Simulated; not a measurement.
# Cd4Ge4Y4, LDA: a self-consistent calculation at fixed positions

Program: an electronic-structure code (development build), plane waves with its own PAW datasets. The cell is a known structure type with other elements put in, at an estimated volume. It was generated, and needn't be a real material.

## Input

Lengths are in Å, energies in eV and positions fractional. Keys for the starting density, mixing and convergence are left out.

```yaml
crystal:
  lattice:
    - [7.459815, 0.0, 0.0]
    - [0.0, 4.350058, 0.0]
    - [0.0, 0.0, 8.653512]
  atoms:
    - { symbol: Cd, position: [0.151, 0.25, 0.053] }
    - { symbol: Cd, position: [0.349, 0.75, 0.553] }
    - { symbol: Cd, position: [0.651, 0.25, 0.447] }
    - { symbol: Cd, position: [0.849, 0.75, 0.947] }
    - { symbol: Ge, position: [0.271, 0.25, 0.369] }
    - { symbol: Ge, position: [0.229, 0.75, 0.869] }
    - { symbol: Ge, position: [0.771, 0.25, 0.131] }
    - { symbol: Ge, position: [0.729, 0.75, 0.631] }
    - { symbol: "Y", position: [0.024, 0.25, 0.683] }
    - { symbol: "Y", position: [0.476, 0.75, 0.183] }
    - { symbol: "Y", position: [0.524, 0.25, 0.817] }
    - { symbol: "Y", position: [0.976, 0.75, 0.317] }
kpoints:
  mp_grid: { grid: [3, 4, 2], shift: [0.0, 0.0, 0.0] }
magnetization:
  spin_polarized: false
scf:
  occupations: { method: fermi_dirac }
  lower_state_search: "off"
hamiltonian:
  pseudopotentials: { kind: paw }
  xc: lda
basis:
  ecutwfc: 420
```

## Result

- Free energy: -64323.1058 eV per cell, -5360.2588 eV per atom (its zero depends on the PAW datasets)
- Energy extrapolated to zero smearing: -64322.9810 eV per cell
- Valence electrons: 180
- k-points at the start of the run: 12
- Spin: not polarised

Electrons near each atom are the smooth valence density's integral over a sphere (radii in Å: Cd 1.40, Ge 1.40, Y 1.40). The spheres may overlap, only waves up to 11 Å⁻¹ are summed, and the values aren't ionic charges.

| Atom | Electrons |
|---|---|
| Cd 1 | 18.81 |
| Cd 2 | 18.81 |
| Cd 3 | 18.81 |
| Cd 4 | 18.81 |
| Ge 5 | 12.95 |
| Ge 6 | 12.95 |
| Ge 7 | 12.95 |
| Ge 8 | 12.95 |
| Y 9 | 8.83 |
| Y 10 | 8.83 |
| Y 11 | 8.83 |
| Y 12 | 8.83 |

Long-wave Fourier components of the smooth valence density, as its integral over the cell times exp(-iG·r), in electrons:

| h k l | d, Å | Re | Im |
|---|---|---|---|
| 1 0 1 | 5.650 | 29.4 | 0.00 |
| 1 0 -1 | 5.650 | 29.4 | 0.00 |
| 0 0 2 | 4.327 | 28.1 | 0.00 |
| 0 1 1 | 3.887 | -28.2 | 0.00 |
| 0 1 -1 | 3.887 | 28.2 | 0.00 |
| 1 0 2 | 3.743 | 9.34 | 0.00 |
| 1 0 -2 | 3.743 | -9.34 | 0.00 |
| 2 0 0 | 3.730 | -36.8 | 0.00 |
| 1 1 1 | 3.447 | -15.3 | 0.00 |
| 1 1 -1 | 3.447 | -15.3 | 0.00 |
| 1 -1 1 | 3.447 | 15.3 | 0.00 |
| 1 -1 -1 | 3.447 | 15.3 | 0.00 |
| 2 0 1 | 3.425 | -3.57 | 0.00 |
| 2 0 -1 | 3.425 | 3.57 | 0.00 |

This state isn't known to be the ground state.
